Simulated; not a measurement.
# Ca2Rh2Sn2H2, r2SCAN: a self-consistent calculation at fixed positions

Program: an electronic-structure code (development build), plane waves with its own PAW datasets. The cell is a known structure type with other elements put in, at an estimated volume. It was generated, and needn't be a real material.

## Input

Lengths are in Å, energies in eV and positions fractional. Keys for the starting density, mixing and convergence are left out.

```yaml
crystal:
  lattice:
    - [4.21599157, 0.0, 0.0]
    - [0.0, 4.21599157, 0.0]
    - [0.0, 0.0, 8.17968793]
  atoms:
    - { symbol: Ca, position: [0.25, 0.25, 0.15473] }
    - { symbol: Ca, position: [0.75, 0.75, 0.84527] }
    - { symbol: Rh, position: [0.75, 0.25, 0.5] }
    - { symbol: Rh, position: [0.25, 0.75, 0.5] }
    - { symbol: Sn, position: [0.25, 0.25, 0.65441] }
    - { symbol: Sn, position: [0.75, 0.75, 0.34559] }
    - { symbol: H, position: [0.75, 0.25, 0.0] }
    - { symbol: H, position: [0.25, 0.75, 0.0] }
kpoints:
  mp_grid: { grid: [4, 4, 3], shift: [0.0, 0.0, 0.5] }
magnetization:
  spin_polarized: false
scf:
  occupations: { method: fermi_dirac }
  lower_state_search: "off"
hamiltonian:
  pseudopotentials: { kind: paw }
  xc: r2scan
basis:
  ecutwfc: 500
```

## Result

- Free energy: -28587.2873 eV per cell, -3573.4109 eV per atom (its zero depends on the PAW datasets)
- Energy extrapolated to zero smearing: -28587.2585 eV per cell
- Valence electrons: 84
- k-points at the start of the run: 12
- Spin: not polarised

Electrons near each atom are the smooth valence density's integral over a sphere (radii in Å: Ca 1.40, Rh 1.40, Sn 1.40, H 0.66). The spheres may overlap, only waves up to 11 Å⁻¹ are summed, and the values aren't ionic charges.

| Atom | Electrons |
|---|---|
| Ca 1 | 8.35 |
| Ca 2 | 8.35 |
| Rh 3 | 16.66 |
| Rh 4 | 16.66 |
| Sn 5 | 12.77 |
| Sn 6 | 12.77 |
| H 7 | 0.64 |
| H 8 | 0.64 |

Long-wave Fourier components of the smooth valence density, as its integral over the cell times exp(-iG·r), in electrons:

| h k l | d, Å | Re | Im |
|---|---|---|---|
| 0 0 1 | 8.180 | -34.3 | 0.00 |
| 0 0 2 | 4.090 | 15.7 | 0.00 |
| 0 1 1 | 3.748 | 5.11 | 0.00 |
| 0 1 -1 | 3.748 | -5.11 | 0.00 |
| 1 0 1 | 3.748 | 5.11 | 0.00 |
| 1 0 -1 | 3.748 | -5.11 | 0.00 |
| 1 1 0 | 2.981 | -4.34 | 0.00 |
| 1 -1 0 | 2.981 | 4.34 | 0.00 |
| 0 1 2 | 2.936 | -25.1 | 0.00 |
| 0 1 -2 | 2.936 | 25.1 | 0.00 |
| 1 0 2 | 2.936 | -25.1 | 0.00 |
| 1 0 -2 | 2.936 | 25.1 | 0.00 |
| 1 1 1 | 2.801 | -16.0 | 0.00 |
| 1 1 -1 | 2.801 | -16.0 | 0.00 |

This state isn't known to be the ground state.
